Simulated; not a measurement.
# B8Co12Hf4, a composed functional: a self-consistent calculation at fixed positions

Program: an electronic-structure code (development build), plane waves with its own PAW datasets. The cell is a crystal's, with a point defect. It was generated, and needn't be a real material.

## Input

Lengths are in Å, energies in eV and positions fractional. Keys for the starting density, mixing and convergence are left out.

```yaml
crystal:
  lattice:
    - [7.166128, 4.087985, 0.078141]
    - [-2.440198, 4.177167, 1.8e-05]
    - [0.049004, 0.028319, 6.05684]
  atoms:
    - { symbol: B, position: [0.160688, 0.506515, 0.002122] }
    - { symbol: B, position: [0.166174, 0.50032, 0.49516] }
    - { symbol: B, position: [0.67211, 0.970282, 0.992489] }
    - { symbol: B, position: [0.668953, 0.988575, 0.501519] }
    - { symbol: Co, position: [0.330988, 0.001652, 0.983401] }
    - { symbol: B, position: [0.345629, 0.019895, 0.510125] }
    - { symbol: B, position: [0.835299, 0.539066, 0.005994] }
    - { symbol: B, position: [0.815512, 0.502409, 0.506575] }
    - { symbol: Co, position: [0.256282, 0.724075, 0.251404] }
    - { symbol: Co, position: [0.248983, 0.755661, 0.73337] }
    - { symbol: Co, position: [0.746121, 0.249479, 0.237292] }
    - { symbol: Co, position: [0.773706, 0.261295, 0.751671] }
    - { symbol: Co, position: [0.249288, 0.276513, 0.209704] }
    - { symbol: B, position: [0.244527, 0.237827, 0.760432] }
    - { symbol: Co, position: [0.735465, 0.762025, 0.226385] }
    - { symbol: Co, position: [0.756226, 0.747915, 0.748987] }
    - { symbol: Co, position: [0.0044, 0.491023, 0.239381] }
    - { symbol: Co, position: [9.9e-05, 0.487602, 0.732757] }
    - { symbol: Co, position: [0.518407, 0.020735, 0.267143] }
    - { symbol: Co, position: [0.502614, 0.021611, 0.724016] }
    - { symbol: Hf, position: [0.990331, 0.011932, 0.004811] }
    - { symbol: Hf, position: [0.001761, 0.988104, 0.482808] }
    - { symbol: Hf, position: [0.506172, 0.545186, 0.997752] }
    - { symbol: Hf, position: [0.479695, 0.524247, 0.501004] }
kpoints:
  mp_grid: { grid: [3, 4, 3], shift: [0.5, 0.0, 0.5] }
magnetization:
  spin_polarized: false
scf:
  occupations: { method: methfessel_paxton, width: 0.0158 }
  lower_state_search: "off"
hamiltonian:
  pseudopotentials: { kind: paw }
  xc: { exchange: { rpw86: 0.66, pbe: 0.34 }, correlation: lda }
basis:
  ecutwfc: 420
```

## Result

- Free energy: -126771.0597 eV per cell, -5282.1275 eV per atom (its zero depends on the PAW datasets)
- Energy extrapolated to zero smearing: -126771.0596 eV per cell
- Valence electrons: 332
- k-points at the start of the run: 19
- Spin: not polarised

Electrons near each atom are the smooth valence density's integral over a sphere (radii in Å: B 1.15, Co 1.39, Hf 1.40). The spheres may overlap, only waves up to 11 Å⁻¹ are summed, and the values aren't ionic charges.

| Atom | Electrons |
|---|---|
| B 1 | 3.43 |
| B 2 | 3.25 |
| B 3 | 3.45 |
| B 4 | 3.35 |
| Co 5 | 18.25 |
| B 6 | 3.27 |
| B 7 | 3.35 |
| B 8 | 3.22 |
| Co 9 | 17.79 |
| Co 10 | 17.78 |
| Co 11 | 17.60 |
| Co 12 | 17.68 |
| Co 13 | 17.96 |
| B 14 | 2.93 |
| Co 15 | 18.02 |
| Co 16 | 17.88 |
| Co 17 | 17.72 |
| Co 18 | 17.68 |
| Co 19 | 17.85 |
| Co 20 | 17.89 |
| Hf 21 | 24.15 |
| Hf 22 | 23.96 |
| Hf 23 | 24.16 |
| Hf 24 | 24.12 |

Long-wave Fourier components of the smooth valence density, as its integral over the cell times exp(-iG·r), in electrons:

| h k l | d, Å | Re | Im |
|---|---|---|---|
| 1 0 0 | 8.249 | -5.71 | 2.58 |
| 0 0 1 | 6.056 | 14.3 | -13.7 |
| 1 0 1 | 4.926 | -12.7 | -4.25 |
| 1 0 -1 | 4.838 | 7.69 | -5.87 |
| 0 1 0 | 4.837 | 9.27 | 17.1 |
| 1 -1 0 | 4.192 | -1.95 | 8.34 |
| 1 1 0 | 4.154 | 21.4 | -11.6 |
| 2 0 0 | 4.124 | 22.2 | 14.2 |
| 0 1 1 | 3.780 | -2.27 | -1.96 |
| 0 1 -1 | 3.779 | 20.6 | -5.02 |
| 1 -1 1 | 3.462 | 14.6 | -19.5 |
| 1 1 1 | 3.441 | 2.03 | -9.47 |
| 2 0 1 | 3.439 | -26.3 | 15.3 |
| 1 -1 -1 | 3.432 | -5.06 | 8.21 |

This state isn't known to be the ground state.
